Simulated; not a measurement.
# SnLi8O6, r2SCAN: a self-consistent calculation at fixed positions

Program: an electronic-structure code (development build), plane waves with its own PAW datasets. The cell is strained, with displaced atoms. It was generated, and needn't be a real material.

## Input

Lengths are in Å, energies in eV and positions fractional. Keys for the starting density, mixing and convergence are left out.

```yaml
crystal:
  lattice:
    - [2.733897, 4.761352, -0.015085]
    - [-2.732021, 4.760268, 0.003197]
    - [-0.017653, -3.180266, 5.110737]
  atoms:
    - { symbol: Sn, position: [0.991428, 0.0255, 0.008654] }
    - { symbol: Li, position: [0.439572, 0.102769, 0.319344] }
    - { symbol: Li, position: [0.789137, 0.440231, 0.349523] }
    - { symbol: Li, position: [0.109699, 0.785401, 0.336296] }
    - { symbol: Li, position: [0.551287, 0.89094, 0.670752] }
    - { symbol: Li, position: [0.203725, 0.572923, 0.658226] }
    - { symbol: Li, position: [0.874796, 0.228228, 0.678282] }
    - { symbol: Li, position: [0.324972, 0.349307, 0.987745] }
    - { symbol: Li, position: [0.656742, 0.656946, 0.99833] }
    - { symbol: O, position: [0.398574, 0.751184, 0.251312] }
    - { symbol: O, position: [0.080641, 0.410463, 0.262336] }
    - { symbol: O, position: [0.770915, 0.088932, 0.233761] }
    - { symbol: O, position: [0.609644, 0.248641, 0.769441] }
    - { symbol: O, position: [0.917431, 0.588928, 0.74891] }
    - { symbol: O, position: [0.241247, 0.915974, 0.750072] }
kpoints:
  mp_grid: { grid: [4, 4, 4], shift: [0.5, 0.0, 0.0] }
magnetization:
  spin_polarized: false
scf:
  occupations: { method: fermi_dirac }
  lower_state_search: "off"
hamiltonian:
  pseudopotentials: { kind: paw }
  xc: r2scan
basis:
  ecutwfc: 500
```

## Result

- Free energy: -11104.2694 eV per cell, -740.2846 eV per atom (its zero depends on the PAW datasets)
- Energy extrapolated to zero smearing: -11104.2694 eV per cell
- Valence electrons: 74
- k-points at the start of the run: 32
- Spin: not polarised

Electrons near each atom are the smooth valence density's integral over a sphere (radii in Å: Sn 1.40, Li 1.40, O 0.95). The spheres may overlap, only waves up to 11 Å⁻¹ are summed, and the values aren't ionic charges.

| Atom | Electrons |
|---|---|
| Sn 1 | 12.62 |
| Li 2 | 3.89 |
| Li 3 | 4.54 |
| Li 4 | 4.34 |
| Li 5 | 4.04 |
| Li 6 | 4.26 |
| Li 7 | 4.46 |
| Li 8 | 3.05 |
| Li 9 | 3.03 |
| O 10 | 5.72 |
| O 11 | 5.76 |
| O 12 | 5.78 |
| O 13 | 5.78 |
| O 14 | 5.72 |
| O 15 | 5.72 |

Long-wave Fourier components of the smooth valence density, as the integral over the cell of the density times exp(-iG·r), in electrons:

| h k l | d, Å | Re | Im |
|---|---|---|---|
| 0 0 1 | 5.107 | 9.36 | -0.27 |
| 1 1 -1 | 4.550 | 10.2 | 0.65 |
| 0 1 0 | 4.534 | 8.12 | -1.53 |
| 1 0 0 | 4.520 | 10.4 | 0.73 |
| 1 0 -1 | 4.044 | 7.97 | 2.28 |
| 1 1 0 | 4.039 | 10.1 | -1.93 |
| 0 1 -1 | 4.022 | 9.01 | -1.82 |
| 1 1 -2 | 2.988 | 4.52 | 1.13 |
| 0 1 1 | 2.986 | 6.26 | -2.83 |
| 1 0 1 | 2.969 | 3.77 | 0.63 |
| 2 1 -1 | 2.745 | -6.03 | 0.58 |
| 1 2 -1 | 2.744 | -7.31 | -1.79 |
| 1 -1 0 | 2.733 | -8.46 | 1.73 |
| 1 0 -2 | 2.582 | 3.37 | 1.25 |

This state isn't known to be the ground state.
